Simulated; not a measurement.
# Nd4Pb2Zn10, a composed functional: a self-consistent calculation at fixed positions

Program: an electronic-structure code (development build), plane waves with its own PAW datasets. The cell is strained, with displaced atoms. It was generated, and needn't be a real material.

## Input

Lengths are in Å, energies in eV and positions fractional. Keys for the starting density, mixing and convergence are left out.

```yaml
crystal:
  lattice:
    - [4.437479, -0.051399, -0.060853]
    - [2.314532, -8.565706, -0.123619]
    - [0.124435, -0.10225, -9.021175]
  atoms:
    - { symbol: Nd, position: [0.797571, 0.392227, 0.749821] }
    - { symbol: Nd, position: [0.182682, 0.601123, 0.229712] }
    - { symbol: Nd, position: [0.976166, 0.006327, 0.001227] }
    - { symbol: Nd, position: [0.001633, 0.014706, 0.511451] }
    - { symbol: Pb, position: [0.482217, 0.095918, 0.749172] }
    - { symbol: Pb, position: [0.535131, 0.901297, 0.25033] }
    - { symbol: Zn, position: [0.189555, 0.617128, 0.893439] }
    - { symbol: Zn, position: [0.811408, 0.365049, 0.380523] }
    - { symbol: Zn, position: [0.833766, 0.37054, 0.102131] }
    - { symbol: Zn, position: [0.189034, 0.62536, 0.60484] }
    - { symbol: Zn, position: [0.323927, 0.328493, 0.974113] }
    - { symbol: Zn, position: [0.66961, 0.684607, 0.484639] }
    - { symbol: Zn, position: [0.642198, 0.682046, 0.006944] }
    - { symbol: Zn, position: [0.391188, 0.314163, 0.513744] }
    - { symbol: Zn, position: [0.620532, 0.776146, 0.758534] }
    - { symbol: Zn, position: [0.390792, 0.213205, 0.24436] }
kpoints:
  mp_grid: { grid: [4, 2, 2], shift: [0.0, 0.5, 0.0] }
magnetization:
  spin_polarized: false
scf:
  occupations: { method: fermi_dirac }
  lower_state_search: "off"
hamiltonian:
  pseudopotentials: { kind: paw }
  xc: { exchange: { slater: 0.87, pbe: 0.13 }, correlation: pbe }
basis:
  ecutwfc: 420
```

## Result

- Free energy: -83817.0540 eV per cell, -5238.5659 eV per atom (its zero depends on the PAW datasets)
- Energy extrapolated to zero smearing: -83815.7405 eV per cell
- Valence electrons: 204
- k-points at the start of the run: 8
- Spin: not polarised

Electrons near each atom are the smooth valence density's integral over a sphere (radii in Å: Nd 1.40, Pb 1.40, Zn 1.40). The spheres may overlap, only waves up to 11 Å⁻¹ are summed, and the values aren't ionic charges.

| Atom | Electrons |
|---|---|
| Nd 1 | 11.50 |
| Nd 2 | 11.49 |
| Nd 3 | 11.43 |
| Nd 4 | 11.47 |
| Pb 5 | 12.24 |
| Pb 6 | 12.19 |
| Zn 7 | 11.40 |
| Zn 8 | 11.32 |
| Zn 9 | 11.36 |
| Zn 10 | 11.29 |
| Zn 11 | 11.43 |
| Zn 12 | 11.30 |
| Zn 13 | 11.43 |
| Zn 14 | 11.35 |
| Zn 15 | 11.23 |
| Zn 16 | 11.22 |

Long-wave Fourier components of the smooth valence density, as its integral over the cell times exp(-iG·r), in electrons:

| h k l | d, Å | Re | Im |
|---|---|---|---|
| 0 0 1 | 9.017 | 3.22 | 1.60 |
| 0 1 0 | 8.537 | -20.4 | -2.54 |
| 0 1 1 | 6.268 | -12.4 | 0.87 |
| 0 1 -1 | 6.133 | 6.57 | 2.00 |
| 0 0 2 | 4.508 | 7.21 | -0.69 |
| 1 1 0 | 4.316 | -14.4 | 2.33 |
| 1 0 0 | 4.270 | -16.7 | 3.96 |
| 0 2 0 | 4.268 | -14.8 | -2.70 |
| 0 1 2 | 4.023 | -9.49 | -0.79 |
| 0 1 -2 | 3.951 | -10.6 | 1.62 |
| 1 1 1 | 3.943 | -8.65 | 1.15 |
| 0 2 1 | 3.891 | 17.6 | 2.32 |
| 1 0 1 | 3.890 | 2.34 | -4.32 |
| 1 1 -1 | 3.846 | 2.73 | -2.42 |

This state isn't known to be the ground state.
